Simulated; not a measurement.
# Ba3Cd2Sb4, PBE: a self-consistent calculation at fixed positions

Program: an electronic-structure code (development build), plane waves with its own PAW datasets. The cell matches entry 4306710 of the Crystallography Open Database, at 1.003 times its volume per atom.

## Input

Lengths are in Å, energies in eV and positions fractional. Keys for the starting density, mixing and convergence are left out.

```yaml
crystal:
  lattice:
    - [0.0, 4.872324, 0.0]
    - [8.926389, -2.436162, 0.0]
    - [2.907829, 0.0, -7.12045]
  atoms:
    - { symbol: Ba, position: [0.14194, 0.28388, 0.40969] }
    - { symbol: Ba, position: [0.85806, 0.71612, 0.59031] }
    - { symbol: Ba, position: [0.0, 0.0, 0.0] }
    - { symbol: Cd, position: [0.33167, 0.66334, 0.97174] }
    - { symbol: Cd, position: [0.66833, 0.33666, 0.02826] }
    - { symbol: Sb, position: [0.20771, 0.41542, 0.80346] }
    - { symbol: Sb, position: [0.79229, 0.58458, 0.19654] }
    - { symbol: Sb, position: [0.49775, 0.9955, 0.68486] }
    - { symbol: Sb, position: [0.50225, 0.0045, 0.31514] }
kpoints:
  mp_grid: { grid: [4, 2, 3], shift: [0.5, 0.0, 0.0] }
magnetization:
  spin_polarized: false
scf:
  occupations: { method: cold, width: 0.0592 }
  lower_state_search: "off"
hamiltonian:
  pseudopotentials: { kind: paw }
  xc: pbe
basis:
  ecutwfc: 420
```

## Result

- Free energy: -60302.5999 eV per cell, -6700.2889 eV per atom (its zero depends on the PAW datasets)
- Energy extrapolated to zero smearing: -60302.5999 eV per cell
- Valence electrons: 130
- k-points at the start of the run: 12
- Spin: not polarised

Electrons near each atom are the smooth valence density's integral over a sphere (radii in Å: Ba 1.40, Cd 1.40, Sb 1.40). The spheres may overlap, only waves up to 11 Å⁻¹ are summed, and the values aren't ionic charges.

| Atom | Electrons |
|---|---|
| Ba 1 | 7.36 |
| Ba 2 | 7.36 |
| Ba 3 | 7.39 |
| Cd 4 | 18.73 |
| Cd 5 | 18.73 |
| Sb 6 | 13.18 |
| Sb 7 | 13.18 |
| Sb 8 | 13.18 |
| Sb 9 | 13.18 |

Long-wave Fourier components of the smooth valence density, as its integral over the cell times exp(-iG·r), in electrons:

| h k l | d, Å | Re | Im |
|---|---|---|---|
| 0 1 0 | 8.264 | -10.9 | 0.00 |
| 0 0 1 | 7.120 | 29.0 | 0.00 |
| 0 1 1 | 6.817 | -27.9 | 0.00 |
| 1 0 0 | 4.673 | -20.0 | 0.00 |
| 1 -1 0 | 4.673 | -20.0 | 0.00 |
| 0 1 -1 | 4.602 | -24.3 | 0.00 |
| 0 2 1 | 4.360 | -18.4 | 0.00 |
| 0 2 0 | 4.132 | 13.8 | 0.00 |
| 1 0 1 | 4.114 | 16.1 | 0.00 |
| 1 -1 -1 | 4.114 | 16.1 | 0.00 |
| 0 1 2 | 3.839 | -4.62 | 0.00 |
| 1 0 -1 | 3.728 | -24.9 | 0.00 |
| 1 -1 1 | 3.728 | -24.9 | 0.00 |
| 1 1 0 | 3.650 | -8.66 | 0.00 |

This state isn't known to be the ground state.
